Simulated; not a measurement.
# Si4N6Na2Ge, r2SCAN: a self-consistent calculation at fixed positions

Program: an electronic-structure code (development build), plane waves with its own PAW datasets. The cell is a crystal's, with a point defect. It was generated, and needn't be a real material.

## Input

Lengths are in Å, energies in eV and positions fractional. Keys for the starting density, mixing and convergence are left out.

```yaml
crystal:
  lattice:
    - [5.012329, 2.90561, -0.029294]
    - [4.994076, -2.874199, 0.000912]
    - [0.014623, 0.02678, -5.153203]
  atoms:
    - { symbol: Si, position: [0.023288, 0.32824, 0.012687] }
    - { symbol: Si, position: [0.972654, 0.681078, 0.514477] }
    - { symbol: Si, position: [0.683276, 0.975931, 0.002049] }
    - { symbol: Si, position: [0.334303, 0.009332, 0.50845] }
    - { symbol: "N", position: [0.077914, 0.371688, 0.635177] }
    - { symbol: "N", position: [0.915576, 0.636285, 0.119747] }
    - { symbol: "N", position: [0.630101, 0.925041, 0.619967] }
    - { symbol: "N", position: [0.370913, 0.083923, 0.127714] }
    - { symbol: "N", position: [0.199299, 0.800256, 0.521112] }
    - { symbol: "N", position: [0.806785, 0.184669, 0.022256] }
    - { symbol: Na, position: [0.358805, 0.640632, 0.007292] }
    - { symbol: Na, position: [0.671883, 0.33158, 0.531429] }
    - { symbol: Ge, position: [0.336286, 0.21512, 0.775493] }
kpoints:
  mp_grid: { grid: [4, 4, 4], shift: [0.0, 0.5, 0.0] }
magnetization:
  spin_polarized: false
scf:
  occupations: { method: fermi_dirac, width: 0.0618 }
  lower_state_search: "off"
hamiltonian:
  pseudopotentials: { kind: paw }
  xc: r2scan
basis:
  ecutwfc: 500
```

## Result

- Free energy: -12136.2660 eV per cell, -933.5589 eV per atom (its zero depends on the PAW datasets)
- Energy extrapolated to zero smearing: -12136.2565 eV per cell
- Valence electrons: 78
- k-points at the start of the run: 32
- Spin: not polarised

Electrons near each atom are the smooth valence density's integral over a sphere (radii in Å: Si 1.40, N 1.02, Na 1.40, Ge 1.40). The spheres may overlap, only waves up to 11 Å⁻¹ are summed, and the values aren't ionic charges.

| Atom | Electrons |
|---|---|
| Si 1 | 5.33 |
| Si 2 | 4.86 |
| Si 3 | 5.37 |
| Si 4 | 5.96 |
| N 5 | 5.70 |
| N 6 | 5.16 |
| N 7 | 5.35 |
| N 8 | 5.22 |
| N 9 | 5.06 |
| N 10 | 5.09 |
| Na 11 | 8.33 |
| Na 12 | 8.37 |
| Ge 13 | 16.42 |

Long-wave Fourier components of the smooth valence density, as its integral over the cell times exp(-iG·r), in electrons:

| h k l | d, Å | Re | Im |
|---|---|---|---|
| 0 0 1 | 5.153 | 2.32 | 13.5 |
| 1 0 0 | 5.018 | -7.73 | -9.31 |
| 1 1 0 | 5.003 | -8.70 | 4.31 |
| 0 1 0 | 4.991 | 1.54 | -12.1 |
| 1 0 1 | 3.617 | 5.95 | -10.6 |
| 1 1 1 | 3.600 | -4.96 | -7.93 |
| 0 1 -1 | 3.596 | -13.0 | -0.12 |
| 1 1 -1 | 3.579 | 1.65 | 10.2 |
| 0 1 1 | 3.574 | 11.3 | 3.10 |
| 1 0 -1 | 3.574 | -9.04 | 0.64 |
| 2 1 0 | 2.897 | -3.51 | 6.77 |
| 1 -1 0 | 2.890 | -7.65 | -5.73 |
| 1 2 0 | 2.881 | -9.52 | 9.07 |
| 0 0 2 | 2.576 | 11.4 | -14.4 |

This state isn't known to be the ground state.
